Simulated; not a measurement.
# PrKTe2, PBE: a self-consistent calculation at fixed positions

Program: an electronic-structure code (development build), plane waves with its own PAW datasets. The cell matches entry 1533751 of the Crystallography Open Database, at 0.986 times its volume per atom.

## Input

Lengths are in Å, energies in eV and positions fractional. Keys for the starting density, mixing and convergence are left out.

```yaml
crystal:
  lattice:
    - [4.57506, 0.0, 0.0]
    - [-2.28753, 3.96212, 0.0]
    - [0.0, -2.64141, 8.093327]
  atoms:
    - { symbol: Pr, position: [0.0, 0.0, 0.0] }
    - { symbol: K, position: [0.5, 1.0, 0.5] }
    - { symbol: Te, position: [0.26121, 0.52242, 0.78363] }
    - { symbol: Te, position: [0.73879, 0.47758, 0.21637] }
kpoints:
  mp_grid: { grid: [5, 5, 3], shift: [0.0, 0.5, 0.0] }
magnetization:
  spin_polarized: false
scf:
  occupations: { method: fermi_dirac }
  lower_state_search: "off"
hamiltonian:
  pseudopotentials: { kind: paw }
  xc: pbe
basis:
  ecutwfc: 420
```

## Result

- Free energy: -22437.2491 eV per cell, -5609.3123 eV per atom (its zero depends on the PAW datasets)
- Energy extrapolated to zero smearing: -22436.9825 eV per cell
- Valence electrons: 54
- k-points at the start of the run: 24
- Spin: not polarised

Electrons near each atom are the smooth valence density's integral over a sphere (radii in Å: Pr 1.40, K 1.40, Te 1.40). The spheres may overlap, only waves up to 11 Å⁻¹ are summed, and the values aren't ionic charges.

| Atom | Electrons |
|---|---|
| Pr 1 | 10.36 |
| K 2 | 7.84 |
| Te 3 | 14.22 |
| Te 4 | 14.22 |

Long-wave Fourier components of the smooth valence density, as its integral over the cell times exp(-iG·r), in electrons:

| h k l | d, Å | Re | Im |
|---|---|---|---|
| 0 0 1 | 8.093 | 9.42 | 0.00 |
| 0 0 2 | 4.047 | -7.39 | 0.00 |
| 0 1 -1 | 3.910 | -0.23 | 0.00 |
| 1 0 0 | 3.910 | -0.23 | 0.00 |
| 1 -1 0 | 3.910 | -0.23 | 0.00 |
| 0 1 0 | 3.767 | -8.96 | 0.00 |
| 1 0 -1 | 3.767 | -8.96 | 0.00 |
| 1 -1 1 | 3.767 | -8.96 | 0.00 |
| 0 1 -2 | 3.318 | 31.5 | 0.00 |
| 1 0 1 | 3.318 | 31.5 | 0.00 |
| 1 -1 -1 | 3.318 | 31.5 | 0.00 |
| 0 1 1 | 3.070 | -6.01 | 0.00 |
| 1 0 -2 | 3.070 | -6.01 | 0.00 |
| 1 -1 2 | 3.070 | -6.01 | 0.00 |

This state isn't known to be the ground state.
